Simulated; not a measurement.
# As2Cd2Ca, a composed functional: a self-consistent calculation at fixed positions

Program: an electronic-structure code (development build), plane waves with its own PAW datasets. The cell is a slab in vacuum. It was generated, and needn't be a real material.

## Input

Lengths are in Å, energies in eV and positions fractional. Keys for the starting density, mixing and convergence are left out.

```yaml
crystal:
  lattice:
    - [4.45506, 0.0, 0.0]
    - [-0.123303, 7.202046, 0.0]
    - [0.0, 0.0, 10.946427]
  atoms:
    - { symbol: As, position: [0.24088, 0.233363, 0.289494] }
    - { symbol: As, position: [0.246836, 0.760426, 0.058154] }
    - { symbol: Cd, position: [0.228072, 0.636647, 0.296946] }
    - { symbol: Cd, position: [0.252163, 0.372113, 0.062558] }
    - { symbol: Ca, position: [0.759522, 0.986112, 0.173567] }
kpoints:
  mp_grid: { grid: [4, 3, 1], shift: [0.0, 0.0, 0.0] }
magnetization:
  spin_polarized: false
scf:
  occupations: { method: fermi_dirac, width: 0.0126 }
  lower_state_search: "off"
hamiltonian:
  pseudopotentials: { kind: paw }
  xc: { exchange: slater, correlation: none }
basis:
  ecutwfc: 420
```

## Result

- Free energy: -27099.8070 eV per cell, -5419.9614 eV per atom (its zero depends on the PAW datasets)
- Energy extrapolated to zero smearing: -27099.8061 eV per cell
- Valence electrons: 80
- k-points at the start of the run: 7
- Spin: not polarised

Electrons near each atom are the smooth valence density's integral over a sphere (radii in Å: As 1.40, Cd 1.40, Ca 1.40). The spheres may overlap, only waves up to 11 Å⁻¹ are summed, and the values aren't ionic charges.

| Atom | Electrons |
|---|---|
| As 1 | 13.75 |
| As 2 | 13.79 |
| Cd 3 | 18.58 |
| Cd 4 | 18.61 |
| Ca 5 | 8.36 |

Long-wave Fourier components of the smooth valence density, as its integral over the cell times exp(-iG·r), in electrons:

| h k l | d, Å | Re | Im |
|---|---|---|---|
| 0 0 1 | 10.946 | 26.5 | -53.3 |
| 0 1 0 | 7.202 | -13.8 | 1.49 |
| 0 1 1 | 6.017 | -3.42 | 7.53 |
| 0 1 -1 | 6.017 | -4.18 | -6.42 |
| 0 0 2 | 5.473 | -8.56 | -11.8 |
| 1 0 0 | 4.454 | 3.41 | -49.9 |
| 0 1 2 | 4.358 | -4.33 | -2.63 |
| 0 1 -2 | 4.358 | -3.13 | 4.67 |
| 1 0 1 | 4.126 | -31.4 | -18.3 |
| 1 0 -1 | 4.126 | 30.3 | -12.0 |
| 1 -1 0 | 3.818 | -0.70 | 23.7 |
| 1 1 0 | 3.760 | -0.78 | 26.2 |
| 0 0 3 | 3.649 | 23.5 | -5.24 |
| 1 -1 1 | 3.605 | 17.5 | 9.42 |

This state isn't known to be the ground state.
